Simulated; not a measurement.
# Se2K3NaO8, r2SCAN: a self-consistent calculation at fixed positions

Program: an electronic-structure code (development build), plane waves with its own PAW datasets. The cell is strained, with displaced atoms. It was generated, and needn't be a real material.

## Input

Lengths are in Å, energies in eV and positions fractional. Keys for the starting density, mixing and convergence are left out.

```yaml
crystal:
  lattice:
    - [5.868461, 0.08698, -0.071462]
    - [-2.858903, 5.034078, -0.086066]
    - [-0.091379, -0.179836, 7.573286]
  atoms:
    - { symbol: Se, position: [0.350342, 0.707265, 0.253256] }
    - { symbol: Se, position: [0.687237, 0.325262, 0.727786] }
    - { symbol: K, position: [0.333581, 0.661211, 0.829516] }
    - { symbol: K, position: [0.694136, 0.364774, 0.184969] }
    - { symbol: K, position: [0.010944, 0.998597, 0.493129] }
    - { symbol: Na, position: [0.010764, 0.008747, 0.987657] }
    - { symbol: O, position: [0.330041, 0.660368, 0.501138] }
    - { symbol: O, position: [0.660695, 0.33207, 0.529268] }
    - { symbol: O, position: [0.16548, 0.362067, 0.169222] }
    - { symbol: O, position: [0.624294, 0.811674, 0.185495] }
    - { symbol: O, position: [0.193948, 0.827807, 0.203275] }
    - { symbol: O, position: [0.362722, 0.18222, 0.798555] }
    - { symbol: O, position: [0.815301, 0.652823, 0.80445] }
    - { symbol: O, position: [0.814373, 0.170711, 0.810536] }
kpoints:
  mp_grid: { grid: [4, 4, 3], shift: [0.0, 0.5, 0.5] }
magnetization:
  spin_polarized: false
scf:
  occupations: { method: fermi_dirac }
  lower_state_search: "off"
hamiltonian:
  pseudopotentials: { kind: paw }
  xc: r2scan
basis:
  ecutwfc: 500
```

## Result

- Free energy: -21617.4690 eV per cell, -1544.1049 eV per atom (its zero depends on the PAW datasets)
- Energy extrapolated to zero smearing: -21617.4690 eV per cell
- Valence electrons: 116
- k-points at the start of the run: 24
- Spin: not polarised

Electrons near each atom are the smooth valence density's integral over a sphere (radii in Å: Se 1.40, K 1.40, Na 1.40, O 0.95). The spheres may overlap, only waves up to 11 Å⁻¹ are summed, and the values aren't ionic charges.

| Atom | Electrons |
|---|---|
| Se 1 | 18.63 |
| Se 2 | 18.61 |
| K 3 | 7.86 |
| K 4 | 7.82 |
| K 5 | 7.81 |
| Na 6 | 8.45 |
| O 7 | 5.54 |
| O 8 | 6.00 |
| O 9 | 5.65 |
| O 10 | 5.97 |
| O 11 | 6.17 |
| O 12 | 5.69 |
| O 13 | 5.71 |
| O 14 | 5.94 |

Long-wave Fourier components of the smooth valence density, as its integral over the cell times exp(-iG·r), in electrons:

| h k l | d, Å | Re | Im |
|---|---|---|---|
| 0 0 1 | 7.565 | 6.10 | 1.53 |
| 1 0 0 | 5.142 | -8.18 | 0.57 |
| 0 1 0 | 5.072 | -6.07 | 1.50 |
| 1 -1 0 | 5.015 | -11.7 | 0.47 |
| 1 0 -1 | 4.343 | 28.1 | -2.94 |
| 0 1 -1 | 4.308 | -20.5 | 2.24 |
| 1 -1 1 | 4.187 | 25.7 | 5.19 |
| 1 -1 -1 | 4.173 | -14.2 | 2.21 |
| 1 0 1 | 4.168 | -16.7 | 0.01 |
| 0 1 1 | 4.124 | 28.9 | -0.08 |
| 0 0 2 | 3.783 | -29.7 | -3.49 |
| 1 0 -2 | 3.114 | 14.7 | -5.55 |
| 0 1 -2 | 3.103 | 21.8 | -6.81 |
| 1 -1 2 | 3.025 | 18.8 | 4.76 |

This state isn't known to be the ground state.
